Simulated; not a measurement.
# F6KVCs2, PBE: a self-consistent calculation at fixed positions

Program: an electronic-structure code (development build), plane waves with its own PAW datasets. The cell matches entry 1534152 of the Crystallography Open Database, at 1.033 times its volume per atom.

## Input

Lengths are in Å, energies in eV and positions fractional. Keys for the starting density, mixing and convergence are left out.

```yaml
crystal:
  lattice:
    - [0.0, 4.572143, 4.572143]
    - [4.572143, 0.0, 4.572143]
    - [4.572143, 4.572143, 0.0]
  atoms:
    - { symbol: F, position: [0.785, 0.215, 0.215] }
    - { symbol: F, position: [0.215, 0.785, 0.215] }
    - { symbol: F, position: [0.215, 0.785, 0.785] }
    - { symbol: F, position: [0.785, 0.215, 0.785] }
    - { symbol: F, position: [0.215, 0.215, 0.785] }
    - { symbol: F, position: [0.785, 0.785, 0.215] }
    - { symbol: K, position: [0.5, 0.5, 0.5] }
    - { symbol: V, position: [0.0, 0.0, 0.0] }
    - { symbol: Cs, position: [0.25, 0.25, 0.25] }
    - { symbol: Cs, position: [0.75, 0.75, 0.75] }
kpoints:
  mp_grid: { grid: [4, 4, 4], shift: [0.0, 0.0, 0.0] }
magnetization:
  spin_polarized: false
scf:
  occupations: { method: fermi_dirac }
  lower_state_search: "off"
hamiltonian:
  pseudopotentials: { kind: paw }
  xc: pbe
basis:
  ecutwfc: 420
```

## Result

- Free energy: -20653.4779 eV per cell, -2065.3478 eV per atom (its zero depends on the PAW datasets)
- Energy extrapolated to zero smearing: -20653.2887 eV per cell
- Valence electrons: 82
- k-points at the start of the run: 8
- Spin: not polarised

Electrons near each atom are the smooth valence density's integral over a sphere (radii in Å: F 0.96, K 1.40, V 1.40, Cs 1.40). The spheres may overlap, only waves up to 11 Å⁻¹ are summed, and the values aren't ionic charges.

| Atom | Electrons |
|---|---|
| F 1 | 6.71 |
| F 2 | 6.71 |
| F 3 | 6.71 |
| F 4 | 6.71 |
| F 5 | 6.71 |
| F 6 | 6.71 |
| K 7 | 7.89 |
| V 8 | 12.79 |
| Cs 9 | 6.70 |
| Cs 10 | 6.70 |

Long-wave Fourier components of the smooth valence density, as its integral over the cell times exp(-iG·r), in electrons:

| h k l | d, Å | Re | Im |
|---|---|---|---|
| 0 0 1 | 5.279 | 12.3 | 0.00 |
| 0 1 0 | 5.279 | 12.3 | 0.00 |
| 1 0 0 | 5.279 | 12.3 | 0.00 |
| 1 1 1 | 5.279 | 12.3 | 0.00 |
| 0 1 1 | 4.572 | 20.2 | 0.00 |
| 1 0 1 | 4.572 | 20.2 | 0.00 |
| 1 1 0 | 4.572 | 20.2 | 0.00 |
| 1 2 1 | 3.233 | 11.6 | 0.00 |
| 2 1 1 | 3.233 | 11.6 | 0.00 |
| 0 1 -1 | 3.233 | 11.6 | 0.00 |
| 1 0 -1 | 3.233 | 11.6 | 0.00 |
| 1 1 2 | 3.233 | 11.6 | 0.00 |
| 1 -1 0 | 3.233 | 11.6 | 0.00 |
| 1 1 -1 | 2.757 | 1.19 | 0.00 |

This state isn't known to be the ground state.
